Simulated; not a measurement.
# RbZn4P3KMgF3, r2SCAN: a self-consistent calculation at fixed positions

Program: an electronic-structure code (development build), plane waves with its own PAW datasets. The cell is a stack of two films. It was generated, and needn't be a real material.

## Input

Lengths are in Å, energies in eV and positions fractional. Keys for the starting density, mixing and convergence are left out.

```yaml
crystal:
  lattice:
    - [3.863233, -0.021621, 0.040166]
    - [0.021621, -3.977684, -0.029249]
    - [0.14862, 0.108227, 14.609082]
  atoms:
    - { symbol: Rb, position: [0.479134, 0.550887, 0.069913] }
    - { symbol: Zn, position: [0.991697, 0.53905, 0.529364] }
    - { symbol: Zn, position: [0.505781, 0.015502, 0.527445] }
    - { symbol: Zn, position: [0.029077, 0.539284, 0.311173] }
    - { symbol: Zn, position: [0.521655, 0.071217, 0.309394] }
    - { symbol: P, position: [0.012312, 0.022756, 0.619522] }
    - { symbol: P, position: [0.025091, 0.046292, 0.218069] }
    - { symbol: P, position: [0.50271, 0.552514, 0.418941] }
    - { symbol: K, position: [0.303011, 0.79737, 0.78537] }
    - { symbol: Mg, position: [0.814727, 0.315184, 0.909412] }
    - { symbol: F, position: [0.837851, 0.78107, 0.908703] }
    - { symbol: F, position: [0.314929, 0.282642, 0.913147] }
    - { symbol: F, position: [0.817949, 0.308155, 0.787674] }
kpoints:
  mp_grid: { grid: [5, 5, 2], shift: [0.5, 0.5, 0.0] }
magnetization:
  spin_polarized: false
scf:
  occupations: { method: fermi_dirac, width: 0.0349 }
  lower_state_search: "off"
hamiltonian:
  pseudopotentials: { kind: paw }
  xc: r2scan
basis:
  ecutwfc: 500
```

## Result

- Free energy: -24765.5611 eV per cell, -1905.0432 eV per atom (its zero depends on the PAW datasets)
- Energy extrapolated to zero smearing: -24765.5611 eV per cell
- Valence electrons: 112
- k-points at the start of the run: 26
- Spin: not polarised

Electrons near each atom are the smooth valence density's integral over a sphere (radii in Å: Rb 1.40, Zn 1.40, P 1.39, K 1.40, Mg 1.40, F 0.96). The spheres may overlap, only waves up to 11 Å⁻¹ are summed, and the values aren't ionic charges.

| Atom | Electrons |
|---|---|
| Rb 1 | 7.48 |
| Zn 2 | 11.47 |
| Zn 3 | 11.52 |
| Zn 4 | 11.47 |
| Zn 5 | 11.51 |
| P 6 | 4.63 |
| P 7 | 4.67 |
| P 8 | 4.78 |
| K 9 | 7.90 |
| Mg 10 | 10.41 |
| F 11 | 6.79 |
| F 12 | 6.80 |
| F 13 | 6.80 |

Long-wave Fourier components of the smooth valence density, as its integral over the cell times exp(-iG·r), in electrons:

| h k l | d, Å | Re | Im |
|---|---|---|---|
| 0 0 1 | 14.605 | -7.38 | 2.80 |
| 0 0 2 | 7.303 | 4.42 | 26.3 |
| 0 0 3 | 4.869 | -8.66 | 25.9 |
| 0 1 0 | 3.977 | -6.23 | -6.00 |
| 1 0 0 | 3.862 | 1.84 | 5.62 |
| 0 1 -1 | 3.852 | -8.88 | -7.04 |
| 0 1 1 | 3.823 | -4.26 | -4.87 |
| 1 0 1 | 3.753 | -5.30 | 9.91 |
| 1 0 -1 | 3.715 | 4.15 | -1.26 |
| 0 0 4 | 3.651 | 6.86 | -26.1 |
| 0 1 -2 | 3.515 | -14.3 | 6.72 |
| 0 1 2 | 3.471 | 1.39 | -3.67 |
| 1 0 2 | 3.444 | -11.7 | 5.37 |
| 1 0 -2 | 3.385 | 1.24 | 1.21 |

This state isn't known to be the ground state.
